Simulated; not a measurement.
# La4CuLiO8, LDA: a self-consistent calculation at fixed positions

Program: an electronic-structure code (development build), plane waves with its own PAW datasets. The cell is disordered. It was generated, and needn't be a real material.

## Input

Lengths are in Å, energies in eV and positions fractional. Keys for the starting density, mixing and convergence are left out.

```yaml
crystal:
  lattice:
    - [5.114505, -1.177442, 0.849338]
    - [0.363599, 6.298571, 0.02922]
    - [1.006049, 0.106145, 5.99673]
  atoms:
    - { symbol: La, position: [0.761817, 0.723713, 0.356961] }
    - { symbol: La, position: [0.076974, 0.092915, 0.787584] }
    - { symbol: La, position: [0.338219, 0.330321, 0.26181] }
    - { symbol: La, position: [0.216038, 0.612186, 0.806258] }
    - { symbol: Cu, position: [0.271793, 0.762784, 0.34799] }
    - { symbol: Li, position: [0.445568, 0.969736, 0.987005] }
    - { symbol: O, position: [0.798882, 0.343765, 0.988261] }
    - { symbol: O, position: [0.693877, 0.697339, 0.788039] }
    - { symbol: O, position: [0.831884, 0.462502, 0.680277] }
    - { symbol: O, position: [0.687175, 0.959465, 0.670159] }
    - { symbol: O, position: [0.853574, 0.167283, 0.183985] }
    - { symbol: O, position: [0.94493, 0.420907, 0.17946] }
    - { symbol: O, position: [0.525273, 0.377719, 0.840008] }
    - { symbol: O, position: [0.560486, 0.021812, 0.2622] }
kpoints:
  mp_grid: { grid: [4, 3, 3], shift: [0.5, 0.5, 0.5] }
magnetization:
  spin_polarized: false
scf:
  occupations: { method: cold, width: 0.0112 }
  lower_state_search: "off"
hamiltonian:
  pseudopotentials: { kind: paw }
  xc: lda
basis:
  ecutwfc: 420
```

## Result

- Free energy: -35491.5947 eV per cell, -2535.1139 eV per atom (its zero depends on the PAW datasets)
- Energy extrapolated to zero smearing: -35491.5947 eV per cell
- Valence electrons: 114
- k-points at the start of the run: 18
- Spin: not polarised

Electrons near each atom are the smooth valence density's integral over a sphere (radii in Å: La 1.40, Cu 1.40, Li 1.40, O 0.95). The spheres may overlap, only waves up to 11 Å⁻¹ are summed, and the values aren't ionic charges.

| Atom | Electrons |
|---|---|
| La 1 | 8.45 |
| La 2 | 8.37 |
| La 3 | 8.38 |
| La 4 | 8.49 |
| Cu 5 | 18.93 |
| Li 6 | 3.47 |
| O 7 | 5.63 |
| O 8 | 5.48 |
| O 9 | 5.53 |
| O 10 | 5.53 |
| O 11 | 5.65 |
| O 12 | 5.71 |
| O 13 | 5.58 |
| O 14 | 5.66 |

Long-wave Fourier components of the smooth valence density, as the integral over the cell of the density times exp(-iG·r), in electrons:

| h k l | d, Å | Re | Im |
|---|---|---|---|
| 0 1 0 | 6.198 | -6.46 | 8.63 |
| 0 0 1 | 5.753 | 0.26 | -8.24 |
| 1 0 0 | 4.963 | -1.53 | 1.40 |
| 1 0 1 | 4.554 | -8.68 | 10.5 |
| 0 1 1 | 4.417 | -0.95 | -25.0 |
| 1 -1 0 | 4.278 | -18.0 | 6.05 |
| 0 1 -1 | 4.042 | -8.85 | -14.6 |
| 1 -1 1 | 3.856 | 4.19 | 17.3 |
| 1 1 0 | 3.567 | 7.00 | -6.55 |
| 1 1 1 | 3.509 | 2.97 | -5.89 |
| 1 0 -1 | 3.272 | 14.6 | 5.44 |
| 1 -1 -1 | 3.124 | -2.87 | -19.5 |
| 0 2 0 | 3.099 | -9.36 | 5.76 |
| 1 0 2 | 2.933 | 20.8 | -8.29 |

This state isn't known to be the ground state.
